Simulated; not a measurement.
# Pb2O16Br2Sr2Ta4Ag4, a composed functional: a self-consistent calculation at fixed positions

Program: an electronic-structure code (development build), plane waves with its own PAW datasets. The cell is a stack of two films. It was generated, and needn't be a real material.

## Input

Lengths are in Å, energies in eV and positions fractional. Keys for the starting density, mixing and convergence are left out.

```yaml
crystal:
  lattice:
    - [5.672939, 0.018486, 0.128495]
    - [-0.018766, -5.685812, 0.049267]
    - [0.335909, -0.126871, 15.035498]
  atoms:
    - { symbol: Pb, position: [0.513114, 0.770345, 0.218384] }
    - { symbol: Pb, position: [0.006591, 0.751727, 0.3553] }
    - { symbol: O, position: [0.755926, 0.506122, 0.292041] }
    - { symbol: O, position: [0.260412, 0.995568, 0.295106] }
    - { symbol: O, position: [0.762447, 0.009681, 0.291276] }
    - { symbol: O, position: [0.268133, 0.503845, 0.293831] }
    - { symbol: Br, position: [0.515697, 0.24718, 0.067294] }
    - { symbol: Br, position: [0.011984, 0.748061, 0.062591] }
    - { symbol: Sr, position: [0.50912, 0.251817, 0.387664] }
    - { symbol: Sr, position: [0.018866, 0.264571, 0.195411] }
    - { symbol: Ta, position: [0.204523, 0.389582, 0.544508] }
    - { symbol: Ta, position: [0.7155, 0.878328, 0.806414] }
    - { symbol: Ta, position: [0.707266, 0.868243, 0.547149] }
    - { symbol: Ta, position: [0.211639, 0.397364, 0.80943] }
    - { symbol: O, position: [0.754134, 0.883098, 0.676532] }
    - { symbol: O, position: [0.25494, 0.380426, 0.938419] }
    - { symbol: O, position: [0.416726, 0.096801, 0.554694] }
    - { symbol: O, position: [0.929698, 0.612113, 0.818212] }
    - { symbol: O, position: [0.941311, 0.17004, 0.526569] }
    - { symbol: O, position: [0.448984, 0.672266, 0.791109] }
    - { symbol: O, position: [0.955517, 0.658705, 0.52485] }
    - { symbol: O, position: [0.474171, 0.155309, 0.787128] }
    - { symbol: O, position: [0.156068, 0.383968, 0.678352] }
    - { symbol: O, position: [0.65143, 0.882151, 0.940316] }
    - { symbol: O, position: [0.495313, 0.61244, 0.560727] }
    - { symbol: O, position: [0.99652, 0.125621, 0.816072] }
    - { symbol: Ag, position: [0.211974, 0.871686, 0.67606] }
    - { symbol: Ag, position: [0.704587, 0.387567, 0.934866] }
    - { symbol: Ag, position: [0.704626, 0.395151, 0.676962] }
    - { symbol: Ag, position: [0.203704, 0.896428, 0.932162] }
kpoints:
  mp_grid: { grid: [3, 3, 2], shift: [0.5, 0.0, 0.0] }
magnetization:
  spin_polarized: false
scf:
  occupations: { method: fermi_dirac }
  lower_state_search: "off"
hamiltonian:
  pseudopotentials: { kind: paw }
  xc: { exchange: { rpbe: 0.83, pbe: 0.17 }, correlation: pbesol }
basis:
  ecutwfc: 420
```

## Result

- Free energy: -115958.2211 eV per cell, -3865.2740 eV per atom (its zero depends on the PAW datasets)
- Energy extrapolated to zero smearing: -115958.0471 eV per cell
- Valence electrons: 286
- k-points at the start of the run: 10
- Spin: not polarised

Electrons near each atom are the smooth valence density's integral over a sphere (radii in Å: Pb 1.40, O 0.95, Br 1.40, Sr 1.40, Ta 1.40, Ag 1.40). The spheres may overlap, only waves up to 11 Å⁻¹ are summed, and the values aren't ionic charges.

| Atom | Electrons |
|---|---|
| Pb 1 | 11.96 |
| Pb 2 | 12.11 |
| O 3 | 5.62 |
| O 4 | 5.65 |
| O 5 | 5.63 |
| O 6 | 5.62 |
| Br 7 | 6.15 |
| Br 8 | 6.17 |
| Sr 9 | 8.18 |
| Sr 10 | 8.05 |
| Ta 11 | 11.35 |
| Ta 12 | 11.72 |
| Ta 13 | 11.74 |
| Ta 14 | 11.71 |
| O 15 | 5.76 |
| O 16 | 5.56 |
| O 17 | 5.69 |
| O 18 | 5.77 |
| O 19 | 5.68 |
| O 20 | 5.78 |
| O 21 | 5.77 |
| O 22 | 5.69 |
| O 23 | 5.70 |
| O 24 | 5.51 |
| O 25 | 5.77 |
| O 26 | 5.73 |
| Ag 27 | 17.82 |
| Ag 28 | 17.92 |
| Ag 29 | 17.84 |
| Ag 30 | 17.95 |

Long-wave Fourier components of the smooth valence density, as its integral over the cell times exp(-iG·r), in electrons:

| h k l | d, Å | Re | Im |
|---|---|---|---|
| 0 0 1 | 15.022 | -10.4 | 55.1 |
| 0 0 2 | 7.511 | -23.8 | 15.7 |
| 0 1 0 | 5.685 | -1.68 | 10.6 |
| 1 0 0 | 5.668 | -0.81 | 0.48 |
| 1 0 1 | 5.384 | -3.42 | -2.56 |
| 0 1 1 | 5.348 | 6.42 | -6.18 |
| 0 1 -1 | 5.287 | -3.45 | -1.20 |
| 1 0 -1 | 5.226 | -4.65 | -0.45 |
| 0 0 3 | 5.007 | 16.3 | 49.4 |
| 1 0 2 | 4.626 | 2.97 | 5.78 |
| 0 1 2 | 4.571 | -1.56 | -7.85 |
| 0 1 -2 | 4.496 | 1.37 | -10.2 |
| 1 0 -2 | 4.430 | 0.83 | -4.88 |
| 1 -1 0 | 4.029 | -1.52 | -17.0 |

This state isn't known to be the ground state.
